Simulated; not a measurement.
# WSr2O6Co, PBE: a self-consistent calculation at fixed positions

Program: an electronic-structure code (development build), plane waves with its own PAW datasets. The cell is strained, with displaced atoms. It was generated, and needn't be a real material.

## Input

Lengths are in Å, energies in eV and positions fractional. Keys for the starting density, mixing and convergence are left out.

```yaml
crystal:
  lattice:
    - [-0.031882, 3.945954, 3.891751]
    - [3.913105, -0.016382, 3.876252]
    - [3.88803, 3.905379, 0.008693]
  atoms:
    - { symbol: W, position: [0.022607, 0.999808, 0.987117] }
    - { symbol: Sr, position: [0.264749, 0.200459, 0.245426] }
    - { symbol: Sr, position: [0.782829, 0.710827, 0.791375] }
    - { symbol: O, position: [0.757371, 0.210304, 0.261493] }
    - { symbol: O, position: [0.265593, 0.793515, 0.250074] }
    - { symbol: O, position: [0.242322, 0.765894, 0.752279] }
    - { symbol: O, position: [0.744835, 0.273355, 0.749511] }
    - { symbol: O, position: [0.315923, 0.252101, 0.714612] }
    - { symbol: O, position: [0.69401, 0.814866, 0.242003] }
    - { symbol: Co, position: [0.496395, 0.493272, 0.509405] }
kpoints:
  mp_grid: { grid: [4, 4, 4], shift: [0.0, 0.5, 0.0] }
magnetization:
  spin_polarized: false
scf:
  occupations: { method: gaussian, width: 0.1322 }
  lower_state_search: "off"
hamiltonian:
  pseudopotentials: { kind: paw }
  xc: pbe
basis:
  ecutwfc: 420
```

## Result

- Free energy: -26008.9404 eV per cell, -2600.8940 eV per atom (its zero depends on the PAW datasets)
- Energy extrapolated to zero smearing: -26008.9143 eV per cell
- Valence electrons: 87
- k-points at the start of the run: 32
- Spin: not polarised

Electrons near each atom are the smooth valence density's integral over a sphere (radii in Å: W 1.40, Sr 1.40, O 0.95, Co 1.39). The spheres may overlap, only waves up to 11 Å⁻¹ are summed, and the values aren't ionic charges.

| Atom | Electrons |
|---|---|
| W 1 | 13.19 |
| Sr 2 | 8.25 |
| Sr 3 | 8.08 |
| O 4 | 5.74 |
| O 5 | 5.76 |
| O 6 | 5.79 |
| O 7 | 5.71 |
| O 8 | 5.82 |
| O 9 | 5.72 |
| Co 10 | 18.01 |

Long-wave Fourier components of the smooth valence density, as its integral over the cell times exp(-iG·r), in electrons:

| h k l | d, Å | Re | Im |
|---|---|---|---|
| 1 0 0 | 4.548 | -8.07 | -1.64 |
| 0 1 0 | 4.524 | 0.51 | -1.01 |
| 1 1 1 | 4.500 | -9.06 | -0.21 |
| 0 0 1 | 4.486 | -3.87 | 1.23 |
| 1 0 1 | 3.933 | 21.2 | 3.02 |
| 0 1 1 | 3.916 | 20.9 | -4.64 |
| 1 1 0 | 3.880 | 21.1 | -1.23 |
| 1 -1 0 | 2.796 | 16.6 | -4.34 |
| 2 1 1 | 2.771 | 19.3 | 1.53 |
| 1 0 -1 | 2.759 | 19.1 | -0.16 |
| 1 1 2 | 2.755 | 17.9 | 1.10 |
| 1 2 1 | 2.754 | 17.4 | 0.63 |
| 0 1 -1 | 2.754 | 18.0 | 9.55 |
| 2 0 1 | 2.382 | -10.1 | -0.68 |

This state isn't known to be the ground state.
